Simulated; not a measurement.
# GaMn3C, r2SCAN: a self-consistent calculation at fixed positions

Program: an electronic-structure code (development build), plane waves with its own PAW datasets. The cell is a slab in vacuum. It was generated, and needn't be a real material.

## Input

Lengths are in Å, energies in eV and positions fractional. Keys for the starting density, mixing and convergence are left out.

```yaml
crystal:
  lattice:
    - [3.96305, 0.0, 0.0]
    - [0.026473, 3.89641, 0.0]
    - [0.0, 0.0, 11.233709]
  atoms:
    - { symbol: Ga, position: [0.989335, 0.011806, 0.099763] }
    - { symbol: Mn, position: [0.538254, 0.495977, 0.057802] }
    - { symbol: Mn, position: [0.066754, 0.461664, 0.2526] }
    - { symbol: Mn, position: [0.55126, 0.950614, 0.297487] }
    - { symbol: C, position: [0.564641, 0.491494, 0.283874] }
kpoints:
  mp_grid: { grid: [5, 5, 1], shift: [0.0, 0.0, 0.0] }
magnetization:
  spin_polarized: false
scf:
  occupations: { method: methfessel_paxton, width: 0.0292 }
  lower_state_search: "off"
hamiltonian:
  pseudopotentials: { kind: paw }
  xc: r2scan
basis:
  ecutwfc: 500
```

## Result

- Free energy: -15744.6243 eV per cell, -3148.9249 eV per atom (its zero depends on the PAW datasets)
- Energy extrapolated to zero smearing: -15744.6242 eV per cell
- Valence electrons: 62
- k-points at the start of the run: 13
- Spin: not polarised

Electrons near each atom are the smooth valence density's integral over a sphere (radii in Å: Ga 1.40, Mn 1.40, C 1.06). The spheres may overlap, only waves up to 11 Å⁻¹ are summed, and the values aren't ionic charges.

| Atom | Electrons |
|---|---|
| Ga 1 | 11.94 |
| Mn 2 | 13.93 |
| Mn 3 | 14.64 |
| Mn 4 | 14.66 |
| C 5 | 3.88 |

Long-wave Fourier components of the smooth valence density, as its integral over the cell times exp(-iG·r), in electrons:

| h k l | d, Å | Re | Im |
|---|---|---|---|
| 0 0 1 | 11.234 | 18.4 | -44.7 |
| 0 0 2 | 5.617 | -14.0 | -10.5 |
| 1 0 0 | 3.963 | -4.24 | 3.59 |
| 0 1 0 | 3.896 | -4.70 | -0.41 |
| 0 0 3 | 3.745 | 13.5 | 1.32 |
| 1 0 1 | 3.737 | 2.54 | 2.49 |
| 1 0 -1 | 3.737 | 0.00 | 1.32 |
| 0 1 1 | 3.681 | -5.02 | -0.08 |
| 0 1 -1 | 3.681 | -4.92 | -3.60 |
| 1 0 2 | 3.238 | -3.95 | -5.47 |
| 1 0 -2 | 3.238 | -4.30 | 11.1 |
| 0 1 2 | 3.201 | -3.46 | 2.19 |
| 0 1 -2 | 3.201 | 1.71 | -3.16 |
| 0 0 4 | 2.808 | 9.28 | -26.8 |

This state isn't known to be the ground state.
